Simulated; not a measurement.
# Li4Cl8, r2SCAN: a self-consistent calculation at fixed positions

Program: an electronic-structure code (development build), plane waves with its own PAW datasets. The cell is a known structure type with other elements put in, at an estimated volume. It was generated, and needn't be a real material.

## Input

Lengths are in Å, energies in eV and positions fractional. Keys for the starting density, mixing and convergence are left out.

```yaml
crystal:
  lattice:
    - [6.20614, 0.0, 0.0]
    - [0.0, 6.70978, 0.0]
    - [-0.890857, 0.0, 6.338801]
  atoms:
    - { symbol: Li, position: [0.2138, 0.4473, 0.3052] }
    - { symbol: Li, position: [0.7862, 0.9473, 0.1948] }
    - { symbol: Li, position: [0.7862, 0.5527, 0.6948] }
    - { symbol: Li, position: [0.2138, 0.0527, 0.8052] }
    - { symbol: Cl, position: [0.4009, 0.1093, 0.2158] }
    - { symbol: Cl, position: [0.5991, 0.6093, 0.2842] }
    - { symbol: Cl, position: [0.5991, 0.8907, 0.7842] }
    - { symbol: Cl, position: [0.4009, 0.3907, 0.7158] }
    - { symbol: Cl, position: [0.9235, 0.27, 0.9951] }
    - { symbol: Cl, position: [0.0765, 0.77, 0.5049] }
    - { symbol: Cl, position: [0.0765, 0.73, 0.0049] }
    - { symbol: Cl, position: [0.9235, 0.23, 0.4951] }
kpoints:
  mp_grid: { grid: [3, 3, 3], shift: [0.5, 0.0, 0.5] }
magnetization:
  spin_polarized: false
scf:
  occupations: { method: fermi_dirac }
  lower_state_search: "off"
hamiltonian:
  pseudopotentials: { kind: paw }
  xc: r2scan
basis:
  ecutwfc: 500
```

## Result

- Free energy: -9500.6473 eV per cell, -791.7206 eV per atom (its zero depends on the PAW datasets)
- Energy extrapolated to zero smearing: -9500.3201 eV per cell
- Valence electrons: 68
- k-points at the start of the run: 10
- Spin: not polarised

Electrons near each atom are the smooth valence density's integral over a sphere (radii in Å: Li 1.40, Cl 1.28). The spheres may overlap, only waves up to 11 Å⁻¹ are summed, and the values aren't ionic charges.

| Atom | Electrons |
|---|---|
| Li 1 | 2.43 |
| Li 2 | 2.43 |
| Li 3 | 2.43 |
| Li 4 | 2.43 |
| Cl 5 | 6.04 |
| Cl 6 | 6.04 |
| Cl 7 | 6.04 |
| Cl 8 | 6.04 |
| Cl 9 | 6.05 |
| Cl 10 | 6.05 |
| Cl 11 | 6.05 |
| Cl 12 | 6.05 |

Long-wave Fourier components of the smooth valence density, as its integral over the cell times exp(-iG·r), in electrons:

| h k l | d, Å | Re | Im |
|---|---|---|---|
| 1 0 0 | 6.146 | 3.80 | 0.00 |
| 0 1 1 | 4.608 | 3.63 | 0.00 |
| 0 1 -1 | 4.608 | 3.63 | 0.00 |
| 1 1 0 | 4.532 | -0.93 | 0.00 |
| 1 -1 0 | 4.532 | 0.93 | 0.00 |
| 1 1 -1 | 3.880 | -2.76 | 0.00 |
| 1 -1 -1 | 3.880 | -2.76 | 0.00 |
| 1 1 1 | 3.520 | -4.35 | 0.00 |
| 1 -1 1 | 3.520 | -4.35 | 0.00 |
| 0 2 0 | 3.355 | -6.46 | 0.00 |
| 0 0 2 | 3.169 | -4.10 | 0.00 |
| 2 0 0 | 3.073 | 6.29 | 0.00 |
| 1 0 -2 | 2.992 | 20.4 | 0.00 |
| 0 2 1 | 2.965 | -9.06 | 0.00 |

This state isn't known to be the ground state.
